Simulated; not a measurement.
# NaBr6YCs2, revPBE: a self-consistent calculation at fixed positions

Program: an electronic-structure code (development build), plane waves with its own PAW datasets. The cell is strained, with displaced atoms. It was generated, and needn't be a real material.

## Input

Lengths are in Å, energies in eV and positions fractional. Keys for the starting density, mixing and convergence are left out.

```yaml
crystal:
  lattice:
    - [-0.026815, 5.655565, 5.691667]
    - [5.693984, -0.02636, 5.691212]
    - [5.70598, 5.667106, -0.038356]
  atoms:
    - { symbol: Na, position: [0.501422, 0.501158, 0.496948] }
    - { symbol: Br, position: [0.754267, 0.259862, 0.242433] }
    - { symbol: Br, position: [0.247909, 0.756545, 0.240937] }
    - { symbol: Br, position: [0.22941, 0.756904, 0.762715] }
    - { symbol: Br, position: [0.755985, 0.241632, 0.764554] }
    - { symbol: Br, position: [0.250803, 0.249108, 0.745431] }
    - { symbol: Br, position: [0.769444, 0.748079, 0.244972] }
    - { symbol: "Y", position: [0.006491, 0.998028, 0.013313] }
    - { symbol: Cs, position: [0.253695, 0.253874, 0.255811] }
    - { symbol: Cs, position: [0.740465, 0.756906, 0.7516] }
kpoints:
  mp_grid: { grid: [3, 3, 3], shift: [0.0, 0.5, 0.0] }
magnetization:
  spin_polarized: false
scf:
  occupations: { method: cold, width: 0.1406 }
  lower_state_search: "off"
hamiltonian:
  pseudopotentials: { kind: paw }
  xc: revpbe
total_charge: -1
basis:
  ecutwfc: 420
```

## Result

- Free energy: -33434.7485 eV per cell, -3343.4748 eV per atom (its zero depends on the PAW datasets)
- Energy extrapolated to zero smearing: -33434.7338 eV per cell
- Valence electrons: 81
- k-points at the start of the run: 14
- Spin: not polarised

Electrons near each atom are the smooth valence density's integral over a sphere (radii in Å: Na 1.40, Br 1.40, Y 1.40, Cs 1.40). The spheres may overlap, only waves up to 11 Å⁻¹ are summed, and the values aren't ionic charges.

| Atom | Electrons |
|---|---|
| Na 1 | 8.26 |
| Br 2 | 6.16 |
| Br 3 | 6.19 |
| Br 4 | 6.15 |
| Br 5 | 6.15 |
| Br 6 | 6.15 |
| Br 7 | 6.16 |
| Y 8 | 9.00 |
| Cs 9 | 6.70 |
| Cs 10 | 6.70 |

Long-wave Fourier components of the smooth valence density, as its integral over the cell times exp(-iG·r), in electrons:

| h k l | d, Å | Re | Im |
|---|---|---|---|
| 0 0 1 | 6.605 | 2.33 | -0.90 |
| 1 0 0 | 6.587 | 2.23 | -0.29 |
| 0 1 0 | 6.587 | 1.42 | 0.15 |
| 1 1 1 | 6.546 | 2.41 | -1.05 |
| 0 1 1 | 5.713 | 15.1 | 1.30 |
| 1 1 0 | 5.710 | 15.1 | 0.36 |
| 1 0 1 | 5.674 | 15.1 | -0.57 |
| 1 0 -1 | 4.053 | 15.0 | 0.77 |
| 0 1 -1 | 4.039 | 14.8 | 0.05 |
| 1 -1 0 | 4.031 | 14.8 | -1.29 |
| 1 2 1 | 4.025 | 14.8 | -0.80 |
| 1 1 2 | 4.021 | 14.7 | -1.07 |
| 2 1 1 | 4.012 | 14.7 | 0.08 |
| 1 1 -1 | 3.454 | 0.35 | 0.64 |

This state isn't known to be the ground state.
